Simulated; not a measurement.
# Se2Au2Rb2, PBE with spin-orbit coupling: a self-consistent calculation at fixed positions

Program: an electronic-structure code (development build), plane waves with its own PAW datasets. The cell is a known structure type with other elements put in, at an estimated volume. It was generated, and needn't be a real material.

## Input

Lengths are in Å, energies in eV and positions fractional. Keys for the starting density, mixing and convergence are left out.

```yaml
crystal:
  lattice:
    - [5.802661, 0.0, 0.0]
    - [0.0, 4.963934, 0.0]
    - [0.0, 0.0, 7.043156]
  atoms:
    - { symbol: Se, position: [0.25, 0.0, 0.2965] }
    - { symbol: Se, position: [0.75, 0.0, 0.7035] }
    - { symbol: Au, position: [0.0, 0.0, 0.0] }
    - { symbol: Au, position: [0.5, 0.0, 0.0] }
    - { symbol: Rb, position: [0.25, 0.5, 0.7073] }
    - { symbol: Rb, position: [0.75, 0.5, 0.2927] }
kpoints:
  mp_grid: { grid: [3, 4, 3], shift: [0.5, 0.5, 0.0] }
magnetization:
  noncollinear: true
  spin_orbit: true
scf:
  occupations: { method: fermi_dirac, width: 0.1138 }
hamiltonian:
  pseudopotentials: { kind: paw_fr }
  xc: pbe
basis:
  ecutwfc: 420
```

## Result

- Free energy: -43852.1709 eV per cell, -7308.6951 eV per atom (its zero depends on the PAW datasets)
- Energy extrapolated to zero smearing: -43852.1708 eV per cell
- Valence electrons: 88
- k-points at the start of the run: 8
- Spin: spinor wavefunctions, with every site's spin moment under 0.01 μB

Electrons near each atom are the smooth valence density's integral over a sphere (radii in Å: Se 1.40, Au 1.40, Rb 1.40). The spheres may overlap, only waves up to 11 Å⁻¹ are summed, and the values aren't ionic charges.

| Atom | Electrons |
|---|---|
| Se 1 | 14.98 |
| Se 2 | 14.98 |
| Au 3 | 17.85 |
| Au 4 | 17.85 |
| Rb 5 | 7.46 |
| Rb 6 | 7.46 |

Long-wave Fourier components of the smooth valence density, as the integral over the cell of the density times exp(-iG·r), in electrons:

| h k l | d, Å | Re | Im |
|---|---|---|---|
| 0 0 1 | 7.043 | 22.1 | 0.00 |
| 0 1 0 | 4.964 | 46.1 | 0.00 |
| 1 0 1 | 4.479 | -13.9 | 0.00 |
| 1 0 -1 | 4.479 | 13.9 | 0.00 |
| 0 1 1 | 4.058 | 24.4 | 0.00 |
| 0 1 -1 | 4.058 | 24.4 | 0.00 |
| 0 0 2 | 3.522 | -2.22 | 0.00 |
| 1 1 1 | 3.325 | -31.1 | 0.00 |
| 1 1 -1 | 3.325 | 31.1 | 0.00 |
| 1 -1 1 | 3.325 | -31.1 | 0.00 |
| 1 -1 -1 | 3.325 | 31.1 | 0.00 |
| 1 0 2 | 3.010 | 7.93 | 0.00 |
| 1 0 -2 | 3.010 | -7.93 | 0.00 |
| 2 0 0 | 2.901 | -6.61 | 0.00 |

This state isn't known to be the ground state.
